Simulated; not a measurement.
# La2Os4, PBE: a self-consistent calculation at fixed positions

Program: an electronic-structure code (development build), plane waves with its own PAW datasets. The cell matches entry 1537657 of the Crystallography Open Database, at 0.988 times its volume per atom.

## Input

Lengths are in Å, energies in eV and positions fractional. Keys for the starting density, mixing and convergence are left out.

```yaml
crystal:
  lattice:
    - [0.0, 3.855846, 3.855846]
    - [3.855846, 0.0, 3.855846]
    - [3.855846, 3.855846, 0.0]
  atoms:
    - { symbol: La, position: [0.0, 0.0, 0.0] }
    - { symbol: La, position: [0.25, 0.25, 0.25] }
    - { symbol: Os, position: [0.625, 0.625, 0.625] }
    - { symbol: Os, position: [0.125, 0.625, 0.625] }
    - { symbol: Os, position: [0.625, 0.625, 0.125] }
    - { symbol: Os, position: [0.625, 0.125, 0.625] }
kpoints:
  mp_grid: { grid: [4, 4, 4], shift: [0.0, 0.0, 0.0] }
magnetization:
  spin_polarized: false
scf:
  occupations: { method: fermi_dirac }
  lower_state_search: "off"
hamiltonian:
  pseudopotentials: { kind: paw }
  xc: pbe
basis:
  ecutwfc: 420
```

## Result

- Free energy: -58038.5471 eV per cell, -9673.0912 eV per atom (its zero depends on the PAW datasets)
- Energy extrapolated to zero smearing: -58038.4321 eV per cell
- Valence electrons: 86
- k-points at the start of the run: 8
- Spin: not polarised

Electrons near each atom are the smooth valence density's integral over a sphere (radii in Å: La 1.40, Os 1.40). The spheres may overlap, only waves up to 11 Å⁻¹ are summed, and the values aren't ionic charges.

| Atom | Electrons |
|---|---|
| La 1 | 8.43 |
| La 2 | 8.43 |
| Os 3 | 14.91 |
| Os 4 | 14.91 |
| Os 5 | 14.91 |
| Os 6 | 14.91 |

Long-wave Fourier components of the smooth valence density, as its integral over the cell times exp(-iG·r), in electrons:

| h k l | d, Å | Re | Im |
|---|---|---|---|
| 0 0 1 | 4.452 | -10.5 | 10.5 |
| 0 1 0 | 4.452 | -10.5 | 10.5 |
| 1 0 0 | 4.452 | -10.5 | 10.5 |
| 1 1 1 | 4.452 | -10.5 | -10.5 |
| 0 1 -1 | 2.727 | 6.54 | 0.00 |
| 1 0 -1 | 2.727 | 6.54 | 0.00 |
| 1 1 2 | 2.727 | 6.54 | 0.00 |
| 1 2 1 | 2.727 | 6.54 | 0.00 |
| 1 -1 0 | 2.727 | 6.54 | 0.00 |
| 2 1 1 | 2.727 | 6.54 | 0.00 |
| 0 1 2 | 2.325 | 11.6 | 11.6 |
| 0 2 1 | 2.325 | 11.6 | 11.6 |
| 1 0 2 | 2.325 | 11.6 | 11.6 |
| 1 1 -1 | 2.325 | 11.6 | -11.6 |

This state isn't known to be the ground state.
